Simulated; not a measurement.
# Fe2Na3O6, r2SCAN: a self-consistent calculation at fixed positions

Program: an electronic-structure code (development build), plane waves with its own PAW datasets. The cell is a crystal's, with a point defect. It was generated, and needn't be a real material.

## Input

Lengths are in Å, energies in eV and positions fractional. Keys for the starting density, mixing and convergence are left out.

```yaml
crystal:
  lattice:
    - [2.5655, 4.380349, -0.01118]
    - [2.712337, -4.465199, 0.011556]
    - [1.764273, -0.015118, -5.219842]
  atoms:
    - { symbol: Fe, position: [0.683132, 0.334192, 0.980608] }
    - { symbol: Fe, position: [0.327399, 0.64696, 0.010642] }
    - { symbol: Na, position: [0.506353, 0.501175, 0.496637] }
    - { symbol: Na, position: [0.830167, 0.166366, 0.491857] }
    - { symbol: Na, position: [0.189476, 0.830786, 0.489688] }
    - { symbol: O, position: [0.61688, 0.93945, 0.224873] }
    - { symbol: O, position: [0.087283, 0.388206, 0.78367] }
    - { symbol: O, position: [0.392594, 0.078726, 0.788672] }
    - { symbol: O, position: [0.925961, 0.629681, 0.21395] }
    - { symbol: O, position: [0.748762, 0.758018, 0.801016] }
    - { symbol: O, position: [0.230578, 0.253928, 0.194923] }
kpoints:
  mp_grid: { grid: [4, 4, 4], shift: [0.0, 0.0, 0.5] }
magnetization:
  spin_polarized: false
scf:
  occupations: { method: gaussian, width: 0.1515 }
  lower_state_search: "off"
hamiltonian:
  pseudopotentials: { kind: paw }
  xc: r2scan
basis:
  ecutwfc: 500
```

## Result

- Free energy: -16841.9590 eV per cell, -1531.0872 eV per atom (its zero depends on the PAW datasets)
- Energy extrapolated to zero smearing: -16841.8395 eV per cell
- Valence electrons: 95
- k-points at the start of the run: 32
- Spin: not polarised

Electrons near each atom are the smooth valence density's integral over a sphere (radii in Å: Fe 1.40, Na 1.40, O 0.95). The spheres may overlap, only waves up to 11 Å⁻¹ are summed, and the values aren't ionic charges.

| Atom | Electrons |
|---|---|
| Fe 1 | 15.53 |
| Fe 2 | 15.71 |
| Na 3 | 8.68 |
| Na 4 | 8.68 |
| Na 5 | 8.62 |
| O 6 | 5.52 |
| O 7 | 5.52 |
| O 8 | 5.50 |
| O 9 | 5.49 |
| O 10 | 5.50 |
| O 11 | 5.52 |

Long-wave Fourier components of the smooth valence density, as its integral over the cell times exp(-iG·r), in electrons:

| h k l | d, Å | Re | Im |
|---|---|---|---|
| 0 0 1 | 5.220 | 12.2 | -0.37 |
| 1 -1 0 | 4.421 | -11.5 | 2.52 |
| 0 1 0 | 4.413 | -12.6 | -0.85 |
| 1 0 0 | 4.292 | -10.7 | 0.21 |
| 0 1 1 | 3.961 | -10.0 | -2.05 |
| 1 0 1 | 3.886 | -9.83 | -1.36 |
| 1 -1 1 | 3.382 | -7.26 | 0.71 |
| 1 -1 -1 | 3.365 | -11.0 | 0.61 |
| 0 1 -1 | 2.983 | -15.1 | -0.23 |
| 1 0 -1 | 2.939 | -7.62 | 1.23 |
| 0 0 2 | 2.610 | 18.0 | 3.20 |
| 1 1 1 | 2.602 | -0.47 | 1.02 |
| 0 1 2 | 2.586 | -10.8 | 0.13 |
| 1 -2 0 | 2.576 | -1.99 | -2.21 |

This state isn't known to be the ground state.
